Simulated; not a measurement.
# ReCeO6Ba2, r2SCAN: a self-consistent calculation at fixed positions

Program: an electronic-structure code (development build), plane waves with its own PAW datasets. The cell is a known structure type with other elements put in, at an estimated volume. It was generated, and needn't be a real material.

## Input

Lengths are in Å, energies in eV and positions fractional. Keys for the starting density, mixing and convergence are left out.

```yaml
crystal:
  lattice:
    - [0.0, 4.17955, 4.17955]
    - [4.17955, 0.0, 4.17955]
    - [4.17955, 4.17955, 0.0]
  atoms:
    - { symbol: Re, position: [0.0, 0.0, 0.0] }
    - { symbol: Ce, position: [0.5, 0.5, 0.5] }
    - { symbol: O, position: [0.75, 0.25, 0.25] }
    - { symbol: O, position: [0.25, 0.75, 0.25] }
    - { symbol: O, position: [0.25, 0.75, 0.75] }
    - { symbol: O, position: [0.75, 0.25, 0.75] }
    - { symbol: O, position: [0.25, 0.25, 0.75] }
    - { symbol: O, position: [0.75, 0.75, 0.25] }
    - { symbol: Ba, position: [0.25, 0.25, 0.25] }
    - { symbol: Ba, position: [0.75, 0.75, 0.75] }
kpoints:
  mp_grid: { grid: [4, 4, 4], shift: [0.0, 0.0, 0.0] }
magnetization:
  spin_polarized: false
scf:
  occupations: { method: tetrahedron }
  lower_state_search: standard
hamiltonian:
  pseudopotentials: { kind: paw }
  xc: r2scan
basis:
  ecutwfc: 500
```

## Result

- Free energy: -32821.7417 eV per cell, -3282.1742 eV per atom (its zero depends on the PAW datasets)
- Valence electrons: 83
- k-points at the start of the run: 8
- Spin: not polarised

Electrons near each atom are the smooth valence density's integral over a sphere (radii in Å: Re 1.40, Ce 1.40, O 0.95, Ba 1.40). The spheres may overlap, only waves up to 11 Å⁻¹ are summed, and the values aren't ionic charges.

| Atom | Electrons |
|---|---|
| Re 1 | 13.69 |
| Ce 2 | 10.18 |
| O 3 | 5.75 |
| O 4 | 5.75 |
| O 5 | 5.75 |
| O 6 | 5.75 |
| O 7 | 5.75 |
| O 8 | 5.75 |
| Ba 9 | 7.37 |
| Ba 10 | 7.37 |

Long-wave Fourier components of the smooth valence density, as its integral over the cell times exp(-iG·r), in electrons:

| h k l | d, Å | Re | Im |
|---|---|---|---|
| 0 0 1 | 4.826 | 3.43 | 0.00 |
| 0 1 0 | 4.826 | 3.43 | 0.00 |
| 1 0 0 | 4.826 | 3.43 | 0.00 |
| 1 1 1 | 4.826 | 3.43 | 0.00 |
| 0 1 1 | 4.180 | 17.3 | 0.00 |
| 1 0 1 | 4.180 | 17.3 | 0.00 |
| 1 1 0 | 4.180 | 17.3 | 0.00 |
| 0 1 -1 | 2.955 | 10.1 | 0.00 |
| 1 0 -1 | 2.955 | 10.1 | 0.00 |
| 1 1 2 | 2.955 | 10.1 | 0.00 |
| 1 2 1 | 2.955 | 10.1 | 0.00 |
| 1 -1 0 | 2.955 | 10.1 | 0.00 |
| 2 1 1 | 2.955 | 10.1 | 0.00 |
| 0 1 2 | 2.520 | 3.41 | 0.00 |

This state isn't known to be the ground state.
